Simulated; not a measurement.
# Pb2F6, PBE: a self-consistent calculation at fixed positions

Program: an electronic-structure code (development build), plane waves with its own PAW datasets. The cell is a known structure type with other elements put in, then strained and with its atoms displaced. It was generated, and needn't be a real material.

## Input

Lengths are in Å, energies in eV and positions fractional. Keys for the starting density, mixing and convergence are left out.

```yaml
crystal:
  lattice:
    - [4.72535, 0.011011, -0.005691]
    - [0.011011, 4.766771, -0.006663]
    - [-0.005691, -0.006663, 4.710117]
  atoms:
    - { symbol: Pb, position: [0.98359, 0.035779, 0.021902] }
    - { symbol: Pb, position: [0.550186, 0.544404, 0.448721] }
    - { symbol: F, position: [0.264322, 0.015069, 0.484326] }
    - { symbol: F, position: [0.519823, 0.739024, 0.020408] }
    - { symbol: F, position: [0.720849, 0.046163, 0.50833] }
    - { symbol: F, position: [0.506165, 0.226067, 0.015987] }
    - { symbol: F, position: [0.988379, 0.487907, 0.727086] }
    - { symbol: F, position: [0.021434, 0.503959, 0.285539] }
kpoints:
  mp_grid: { grid: [4, 4, 4], shift: [0.0, 0.0, 0.0] }
magnetization:
  spin_polarized: false
scf:
  occupations: { method: fermi_dirac }
  lower_state_search: "off"
hamiltonian:
  pseudopotentials: { kind: paw }
  xc: pbe
basis:
  ecutwfc: 420
```

## Result

- Free energy: -28659.7542 eV per cell, -3582.4693 eV per atom (its zero depends on the PAW datasets)
- Energy extrapolated to zero smearing: -28659.6334 eV per cell
- Valence electrons: 70
- k-points at the start of the run: 36
- Spin: not polarised

Electrons near each atom are the smooth valence density's integral over a sphere (radii in Å: Pb 1.40, F 0.96). The spheres may overlap, only waves up to 11 Å⁻¹ are summed, and the values aren't ionic charges.

| Atom | Electrons |
|---|---|
| Pb 1 | 11.64 |
| Pb 2 | 11.67 |
| F 3 | 6.57 |
| F 4 | 6.63 |
| F 5 | 6.61 |
| F 6 | 6.62 |
| F 7 | 6.58 |
| F 8 | 6.63 |

Long-wave Fourier components of the smooth valence density, as its integral over the cell times exp(-iG·r), in electrons:

| h k l | d, Å | Re | Im |
|---|---|---|---|
| 0 1 0 | 4.767 | 0.42 | -2.18 |
| 1 0 0 | 4.725 | -1.31 | 4.77 |
| 0 0 1 | 4.710 | -1.88 | -6.27 |
| 1 1 0 | 3.364 | 2.19 | -5.48 |
| 0 1 -1 | 3.355 | 5.47 | -2.66 |
| 1 -1 0 | 3.348 | 1.88 | 2.30 |
| 0 1 1 | 3.346 | 7.93 | -0.70 |
| 1 0 -1 | 3.340 | 4.50 | -3.23 |
| 1 0 1 | 3.332 | 2.44 | 2.31 |
| 1 1 -1 | 2.742 | 3.36 | 5.17 |
| 1 1 1 | 2.732 | 2.04 | 0.11 |
| 1 -1 1 | 2.729 | 4.31 | -0.49 |
| 1 -1 -1 | 2.729 | 3.99 | 5.97 |
| 0 2 0 | 2.383 | 18.7 | -10.5 |

This state isn't known to be the ground state.
